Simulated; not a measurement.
# As2Zn2CuO8, r2SCAN: a self-consistent calculation at fixed positions

Program: an electronic-structure code (development build), plane waves with its own PAW datasets. The cell matches entry 1524665 of the Crystallography Open Database, at 0.985 times its volume per atom.

## Input

Lengths are in Å, energies in eV and positions fractional. Keys for the starting density, mixing and convergence are left out.

```yaml
crystal:
  lattice:
    - [5.06636223, 0.0, 0.0]
    - [0.37880311, 6.6505158, 0.0]
    - [-1.98459716, -1.70869335, 4.58166499]
  atoms:
    - { symbol: As, position: [0.8647, 0.2761, 0.138] }
    - { symbol: As, position: [0.1353, 0.7239, 0.862] }
    - { symbol: Zn, position: [0.2303, 0.1857, 0.7357] }
    - { symbol: Zn, position: [0.7697, 0.8143, 0.2643] }
    - { symbol: Cu, position: [0.5, 0.5, 0.5] }
    - { symbol: O, position: [0.6336, 0.1554, 0.7986] }
    - { symbol: O, position: [0.3664, 0.8446, 0.2014] }
    - { symbol: O, position: [0.1838, 0.3332, 0.129] }
    - { symbol: O, position: [0.8162, 0.6668, 0.871] }
    - { symbol: O, position: [0.733, 0.5045, 0.2921] }
    - { symbol: O, position: [0.267, 0.4955, 0.7079] }
    - { symbol: O, position: [0.9082, 0.1212, 0.3429] }
    - { symbol: O, position: [0.0918, 0.8788, 0.6571] }
kpoints:
  mp_grid: { grid: [4, 3, 4], shift: [0.5, 0.0, 0.0] }
magnetization:
  spin_polarized: false
scf:
  occupations: { method: gaussian, width: 0.1263 }
  lower_state_search: "off"
hamiltonian:
  pseudopotentials: { kind: paw }
  xc: r2scan
basis:
  ecutwfc: 500
```

## Result

- Free energy: -27557.2783 eV per cell, -2119.7906 eV per atom (its zero depends on the PAW datasets)
- Energy extrapolated to zero smearing: -27557.2525 eV per cell
- Valence electrons: 121
- k-points at the start of the run: 24
- Spin: not polarised

Electrons near each atom are the smooth valence density's integral over a sphere (radii in Å: As 1.40, Zn 1.40, Cu 1.40, O 0.95). The spheres may overlap, only waves up to 11 Å⁻¹ are summed, and the values aren't ionic charges.

| Atom | Electrons |
|---|---|
| As 1 | 16.87 |
| As 2 | 16.87 |
| Zn 3 | 11.57 |
| Zn 4 | 11.57 |
| Cu 5 | 18.95 |
| O 6 | 5.83 |
| O 7 | 5.83 |
| O 8 | 5.81 |
| O 9 | 5.81 |
| O 10 | 5.86 |
| O 11 | 5.86 |
| O 12 | 5.86 |
| O 13 | 5.86 |

Long-wave Fourier components of the smooth valence density, as its integral over the cell times exp(-iG·r), in electrons:

| h k l | d, Å | Re | Im |
|---|---|---|---|
| 0 1 0 | 6.231 | -15.8 | 0.00 |
| 1 0 0 | 4.678 | 6.72 | 0.00 |
| 0 0 1 | 4.582 | -0.95 | 0.00 |
| 0 1 -1 | 4.521 | 13.8 | 0.00 |
| 1 0 -1 | 4.158 | -10.6 | 0.00 |
| 1 1 -1 | 3.927 | 6.76 | 0.00 |
| 1 -1 0 | 3.901 | 14.4 | 0.00 |
| 1 1 0 | 3.599 | 16.5 | 0.00 |
| 0 1 1 | 3.196 | 6.16 | 0.00 |
| 0 2 -1 | 3.136 | -55.7 | 0.00 |
| 1 -1 -1 | 3.126 | -45.6 | 0.00 |
| 0 2 0 | 3.116 | -14.4 | 0.00 |
| 1 2 -1 | 2.847 | 20.1 | 0.00 |
| 1 -1 1 | 2.836 | -9.21 | 0.00 |

This state isn't known to be the ground state.
